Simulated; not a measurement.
# Tl3Sm3Mg3, PBE: a self-consistent calculation at fixed positions

Program: an electronic-structure code (development build), plane waves with its own PAW datasets. The cell matches entry 7222794 of the Crystallography Open Database, at 1.033 times its volume per atom.

## Input

Lengths are in Å, energies in eV and positions fractional. Keys for the starting density, mixing and convergence are left out.

```yaml
crystal:
  lattice:
    - [3.842354, 6.655151, 0.0]
    - [-3.842354, 6.655151, 0.0]
    - [0.0, 0.0, 4.709372]
  atoms:
    - { symbol: Tl, position: [0.3333, 0.3334, 0.5] }
    - { symbol: Tl, position: [0.6667, 0.6666, 0.5] }
    - { symbol: Tl, position: [0.0, 0.0, 0.0] }
    - { symbol: Sm, position: [0.57295, 0.42705, 0.0] }
    - { symbol: Sm, position: [0.42705, 0.0, 0.0] }
    - { symbol: Sm, position: [0.0, 0.57295, 0.0] }
    - { symbol: Mg, position: [0.2437, 0.7563, 0.5] }
    - { symbol: Mg, position: [0.7563, 0.0, 0.5] }
    - { symbol: Mg, position: [0.0, 0.2437, 0.5] }
kpoints:
  mp_grid: { grid: [3, 3, 4], shift: [0.0, 0.0, 0.0] }
magnetization:
  spin_polarized: false
scf:
  occupations: { method: fermi_dirac }
  lower_state_search: "off"
hamiltonian:
  pseudopotentials: { kind: paw }
  xc: pbe
basis:
  ecutwfc: 420
```

## Result

- Free energy: -64826.7831 eV per cell, -7202.9759 eV per atom (its zero depends on the PAW datasets)
- Energy extrapolated to zero smearing: -64825.5061 eV per cell
- Valence electrons: 117
- k-points at the start of the run: 12
- Spin: not polarised

Electrons near each atom are the smooth valence density's integral over a sphere (radii in Å: Tl 1.40, Sm 1.40, Mg 1.40). The spheres may overlap, only waves up to 11 Å⁻¹ are summed, and the values aren't ionic charges.

| Atom | Electrons |
|---|---|
| Tl 1 | 11.48 |
| Tl 2 | 11.48 |
| Tl 3 | 11.44 |
| Sm 4 | 13.66 |
| Sm 5 | 13.66 |
| Sm 6 | 13.66 |
| Mg 7 | 8.92 |
| Mg 8 | 8.92 |
| Mg 9 | 8.92 |

Long-wave Fourier components of the smooth valence density, as its integral over the cell times exp(-iG·r), in electrons:

| h k l | d, Å | Re | Im |
|---|---|---|---|
| 0 1 0 | 6.655 | -1.14 | 0.00 |
| 1 1 0 | 6.655 | -1.12 | 0.00 |
| 1 0 0 | 6.655 | -1.12 | 0.00 |
| 0 0 1 | 4.709 | 0.89 | 0.00 |
| 0 1 1 | 3.844 | 0.54 | 0.00 |
| 0 1 -1 | 3.844 | 0.54 | 0.00 |
| 1 0 1 | 3.844 | 0.53 | 0.00 |
| 1 0 -1 | 3.844 | 0.53 | 0.00 |
| 1 1 1 | 3.844 | 0.53 | 0.00 |
| 1 1 -1 | 3.844 | 0.53 | 0.00 |
| 1 2 0 | 3.842 | 6.42 | -2.74 |
| 1 -1 0 | 3.842 | 6.42 | -2.74 |
| 2 1 0 | 3.842 | 6.42 | 2.74 |
| 0 2 0 | 3.328 | 13.6 | 0.00 |

This state isn't known to be the ground state.
